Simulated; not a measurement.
# Cu2K2O4, r2SCAN +U: a self-consistent calculation at fixed positions

Program: an electronic-structure code (development build), plane waves with its own PAW datasets. The cell matches entry 1530993 of the Crystallography Open Database, at 0.987 times its volume per atom.

## Input

Lengths are in Å, energies in eV and positions fractional. Keys for the starting density, mixing and convergence are left out.

```yaml
crystal:
  lattice:
    - [2.17769001, 5.82326752, 0.0]
    - [2.17769001, -5.82326752, 0.0]
    - [0.0, 0.0, -5.3927071]
  atoms:
    - { symbol: Cu, position: [0.0059, 0.9941, 0.75] }
    - { symbol: Cu, position: [0.9941, 0.0059, 0.25] }
    - { symbol: K, position: [0.3005, 0.6995, 0.75] }
    - { symbol: K, position: [0.6995, 0.3005, 0.25] }
    - { symbol: O, position: [0.1049, 0.8951, 0.0] }
    - { symbol: O, position: [0.8951, 0.1049, 0.5] }
    - { symbol: O, position: [0.8951, 0.1049, 0.0] }
    - { symbol: O, position: [0.1049, 0.8951, 0.5] }
kpoints:
  mp_grid: { grid: [5, 5, 4], shift: [0.0, 0.0, 0.0] }
magnetization:
  spin_polarized: true
scf:
  occupations: { method: fermi_dirac }
hamiltonian:
  pseudopotentials: { kind: paw }
  xc: r2scan
  hubbard:
    projectors: all-electron-ortho-atomic
    sites: [{ species: Cu, l: d, u_eff: 1.77 }]
basis:
  ecutwfc: 500
```

## Result

- Free energy: -18619.5286 eV per cell, -2327.4411 eV per atom (its zero depends on the PAW datasets)
- Energy extrapolated to zero smearing: -18619.5282 eV per cell
- Valence electrons: 80
- k-points at the start of the run: 27
- Spin: collinear, with every site's spin moment under 0.01 μB

Electrons near each atom are the smooth valence density's integral over a sphere (radii in Å: Cu 1.40, K 1.40, O 0.95). The spheres may overlap, only waves up to 11 Å⁻¹ are summed, and the values aren't ionic charges.

| Atom | Electrons |
|---|---|
| Cu 1 | 20.00 |
| Cu 2 | 20.00 |
| K 3 | 7.87 |
| K 4 | 7.87 |
| O 5 | 5.67 |
| O 6 | 5.67 |
| O 7 | 5.67 |
| O 8 | 5.67 |

Long-wave Fourier components of the smooth valence density, as its integral over the cell times exp(-iG·r), in electrons:

| h k l | d, Å | Re | Im |
|---|---|---|---|
| 1 -1 0 | 5.823 | 28.3 | 0.00 |
| 0 1 0 | 4.080 | 44.7 | 0.00 |
| 1 0 0 | 4.080 | 44.7 | 0.00 |
| 1 -1 1 | 3.957 | -5.03 | 0.00 |
| 1 -1 -1 | 3.957 | 5.03 | 0.00 |
| 0 1 1 | 3.253 | -11.5 | 0.00 |
| 0 1 -1 | 3.253 | 11.5 | 0.00 |
| 1 0 1 | 3.253 | 11.5 | 0.00 |
| 1 0 -1 | 3.253 | -11.5 | 0.00 |
| 2 -2 0 | 2.912 | 15.3 | 0.00 |
| 1 -2 0 | 2.898 | 29.1 | 0.00 |
| 2 -1 0 | 2.898 | 29.1 | 0.00 |
| 0 0 2 | 2.696 | -19.6 | 0.00 |
| 2 -2 1 | 2.562 | 12.2 | 0.00 |

This state isn't known to be the ground state.
